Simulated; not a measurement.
# Ni5Eu, PBE +U: a self-consistent calculation at fixed positions

Program: an electronic-structure code (development build), plane waves with its own PAW datasets. The cell is strained, with displaced atoms. It was generated, and needn't be a real material.

## Input

Lengths are in Å, energies in eV and positions fractional. Keys for the starting density, mixing and convergence are left out.

```yaml
crystal:
  lattice:
    - [2.404866, 4.094816, 0.010738]
    - [-2.411812, 4.098827, -0.023114]
    - [0.027247, -0.005752, 3.845224]
  atoms:
    - { symbol: Ni, position: [0.515581, 0.517397, 0.503231], spin: 2.0 }
    - { symbol: Ni, position: [0.52928, 0.975027, 0.496875], spin: -2.0 }
    - { symbol: Ni, position: [0.965884, 0.523188, 0.515277], spin: 2.0 }
    - { symbol: Eu, position: [0.006901, 0.983324, 0.988823], spin: -7.0 }
    - { symbol: Ni, position: [0.315517, 0.345214, 0.004212], spin: 2.0 }
    - { symbol: Ni, position: [0.631399, 0.677535, 0.993031], spin: -2.0 }
kpoints:
  mp_grid: { grid: [4, 4, 5], shift: [0.0, 0.0, 0.5] }
magnetization:
  spin_polarized: true
scf:
  occupations: { method: fermi_dirac }
hamiltonian:
  pseudopotentials: { kind: paw }
  xc: pbe
  hubbard:
    projectors: all-electron-ortho-atomic
    sites: [{ species: Ni, l: d, u: 2.76, j: 0.75 }]
basis:
  ecutwfc: 420
```

## Result

- Free energy: -37960.0450 eV per cell, -6326.6742 eV per atom (its zero depends on the PAW datasets)
- Energy extrapolated to zero smearing: -37959.9103 eV per cell
- Valence electrons: 107
- k-points at the start of the run: 42
- Spin: collinear
- Total spin moment of the cell: about -4.4 μB

Electrons near each atom are the smooth valence density's integral over a sphere (radii in Å: Ni 1.38, Eu 1.40). The spheres may overlap, only waves up to 11 Å⁻¹ are summed, and the values aren't ionic charges. The spin moments are the program's own, from other spheres that don't overlap.

| Atom | Electrons | Spin moment, μB |
|---|---|---|
| Ni 1 | 18.31 | 0.53 |
| Ni 2 | 18.21 | 0.54 |
| Ni 3 | 18.23 | 0.55 |
| Eu 4 | 15.02 | -6.37 |
| Ni 5 | 17.95 | 0.47 |
| Ni 6 | 18.31 | 0.43 |

Long-wave Fourier components of the smooth valence density, as its integral over the cell times exp(-iG·r), in electrons:

| h k l | d, Å | Re | Im |
|---|---|---|---|
| 0 1 0 | 4.155 | -18.7 | 8.75 |
| 1 0 0 | 4.149 | -19.9 | 4.28 |
| 1 1 0 | 4.097 | -17.3 | -4.37 |
| 0 0 1 | 3.845 | -3.26 | 2.55 |
| 0 1 -1 | 2.841 | 10.0 | -2.35 |
| 1 0 1 | 2.835 | 7.20 | -7.74 |
| 1 1 -1 | 2.808 | 9.68 | 2.83 |
| 1 0 -1 | 2.805 | 9.06 | -10.9 |
| 0 1 1 | 2.803 | 7.79 | -4.73 |
| 1 1 1 | 2.799 | 11.6 | 2.57 |
| 1 -1 0 | 2.408 | 20.3 | 4.48 |
| 1 2 0 | 2.377 | 19.9 | 3.05 |
| 2 1 0 | 2.374 | 19.2 | 4.04 |
| 0 2 0 | 2.078 | 26.7 | 0.73 |

This state isn't known to be the ground state.
